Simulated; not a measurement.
# PrBa2ReO6, a composed functional: a self-consistent calculation at fixed positions

Program: an electronic-structure code (development build), plane waves with its own PAW datasets. The cell is a known structure type with other elements put in, then strained and with its atoms displaced. It was generated, and needn't be a real material.

## Input

Lengths are in Å, energies in eV and positions fractional. Keys for the starting density, mixing and convergence are left out.

```yaml
crystal:
  lattice:
    - [0.047571, 4.123421, 4.286937]
    - [4.106945, 0.106538, 4.22797]
    - [4.183419, 4.140928, 0.030064]
  atoms:
    - { symbol: Pr, position: [0.503585, 0.508169, 0.49858] }
    - { symbol: Ba, position: [0.260104, 0.23306, 0.257202] }
    - { symbol: Ba, position: [0.740194, 0.748579, 0.752616] }
    - { symbol: Re, position: [0.001187, 0.008449, 0.984599] }
    - { symbol: O, position: [0.779928, 0.223719, 0.217717] }
    - { symbol: O, position: [0.220312, 0.781146, 0.229783] }
    - { symbol: O, position: [0.220911, 0.777104, 0.766714] }
    - { symbol: O, position: [0.771647, 0.229599, 0.784307] }
    - { symbol: O, position: [0.23351, 0.217044, 0.767144] }
    - { symbol: O, position: [0.780597, 0.771966, 0.221814] }
kpoints:
  mp_grid: { grid: [4, 4, 4], shift: [0.5, 0.0, 0.5] }
magnetization:
  spin_polarized: false
scf:
  occupations: { method: fermi_dirac }
  lower_state_search: standard
hamiltonian:
  pseudopotentials: { kind: paw }
  xc: { exchange: r2scan, correlation: pbe }
basis:
  ecutwfc: 500
```

## Result

- Free energy: -33176.5674 eV per cell, -3317.6567 eV per atom (its zero depends on the PAW datasets)
- Energy extrapolated to zero smearing: -33176.4167 eV per cell
- Valence electrons: 84
- k-points at the start of the run: 32
- Spin: not polarised

Electrons near each atom are the smooth valence density's integral over a sphere (radii in Å: Pr 1.40, Ba 1.40, Re 1.40, O 0.95). The spheres may overlap, only waves up to 11 Å⁻¹ are summed, and the values aren't ionic charges.

| Atom | Electrons |
|---|---|
| Pr 1 | 10.70 |
| Ba 2 | 7.39 |
| Ba 3 | 7.38 |
| Re 4 | 15.54 |
| O 5 | 5.85 |
| O 6 | 5.83 |
| O 7 | 5.87 |
| O 8 | 5.94 |
| O 9 | 5.82 |
| O 10 | 5.80 |

Long-wave Fourier components of the smooth valence density, as its integral over the cell times exp(-iG·r), in electrons:

| h k l | d, Å | Re | Im |
|---|---|---|---|
| 1 1 1 | 4.859 | 8.03 | 0.97 |
| 0 0 1 | 4.813 | 7.22 | 1.01 |
| 1 0 0 | 4.782 | 6.97 | 0.07 |
| 0 1 0 | 4.693 | 8.39 | -0.07 |
| 1 1 0 | 4.242 | 18.8 | -1.93 |
| 0 1 1 | 4.120 | 18.7 | -0.73 |
| 1 0 1 | 4.077 | 18.8 | 1.72 |
| 2 1 1 | 2.971 | 12.0 | 0.68 |
| 1 0 -1 | 2.966 | 11.9 | 0.96 |
| 1 2 1 | 2.944 | 11.8 | -1.86 |
| 1 1 2 | 2.943 | 11.8 | 1.26 |
| 0 1 -1 | 2.908 | 11.4 | -1.47 |
| 1 -1 0 | 2.855 | 11.1 | -1.06 |
| 2 2 1 | 2.559 | 0.68 | 0.31 |

This state isn't known to be the ground state.
